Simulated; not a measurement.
# ZnHg, PBEsol: a self-consistent calculation at fixed positions

Program: an electronic-structure code (development build), plane waves with its own PAW datasets. The cell is a known structure type with other elements put in, then strained and with its atoms displaced. It was generated, and needn't be a real material.

## Input

Lengths are in Å, energies in eV and positions fractional. Keys for the starting density, mixing and convergence are left out.

```yaml
crystal:
  lattice:
    - [3.399854, -0.01215, 0.021016]
    - [-0.01215, 3.437223, -0.024882]
    - [0.021016, -0.024882, 3.331202]
  atoms:
    - { symbol: Zn, position: [0.036788, 0.992777, 0.979623] }
    - { symbol: Hg, position: [0.450718, 0.423206, 0.504047] }
kpoints:
  mp_grid: { grid: [5, 5, 5], shift: [0.5, 0.0, 0.0] }
magnetization:
  spin_polarized: false
scf:
  occupations: { method: fermi_dirac }
  lower_state_search: "off"
hamiltonian:
  pseudopotentials: { kind: paw }
  xc: pbesol
basis:
  ecutwfc: 420
```

## Result

- Free energy: -16948.5503 eV per cell, -8474.2752 eV per atom (its zero depends on the PAW datasets)
- Energy extrapolated to zero smearing: -16948.5385 eV per cell
- Valence electrons: 32
- k-points at the start of the run: 63
- Spin: not polarised

Electrons near each atom are the smooth valence density's integral over a sphere (radii in Å: Zn 1.40, Hg 1.40). The spheres may overlap, only waves up to 11 Å⁻¹ are summed, and the values aren't ionic charges.

| Atom | Electrons |
|---|---|
| Zn 1 | 11.14 |
| Hg 2 | 18.65 |

Long-wave Fourier components of the smooth valence density, as its integral over the cell times exp(-iG·r), in electrons:

| h k l | d, Å | Re | Im |
|---|---|---|---|
| 0 1 0 | 3.437 | -3.24 | -6.02 |
| 1 0 0 | 3.400 | -4.35 | -6.26 |
| 0 0 1 | 3.331 | -4.73 | 1.48 |
| 1 -1 0 | 2.425 | 17.0 | -3.74 |
| 0 1 -1 | 2.409 | 16.0 | 4.25 |
| 1 1 0 | 2.409 | 14.2 | 5.75 |
| 1 0 1 | 2.394 | 16.8 | 2.03 |
| 0 1 1 | 2.374 | 16.0 | 5.59 |
| 1 0 -1 | 2.365 | 16.0 | 0.67 |
| 1 -1 1 | 1.979 | -1.19 | 0.56 |
| 1 1 -1 | 1.953 | 0.86 | -7.38 |
| 1 1 1 | 1.950 | 0.90 | -5.53 |
| 1 -1 -1 | 1.943 | -1.57 | -1.37 |
| 0 2 0 | 1.718 | 8.91 | 5.34 |

This state isn't known to be the ground state.
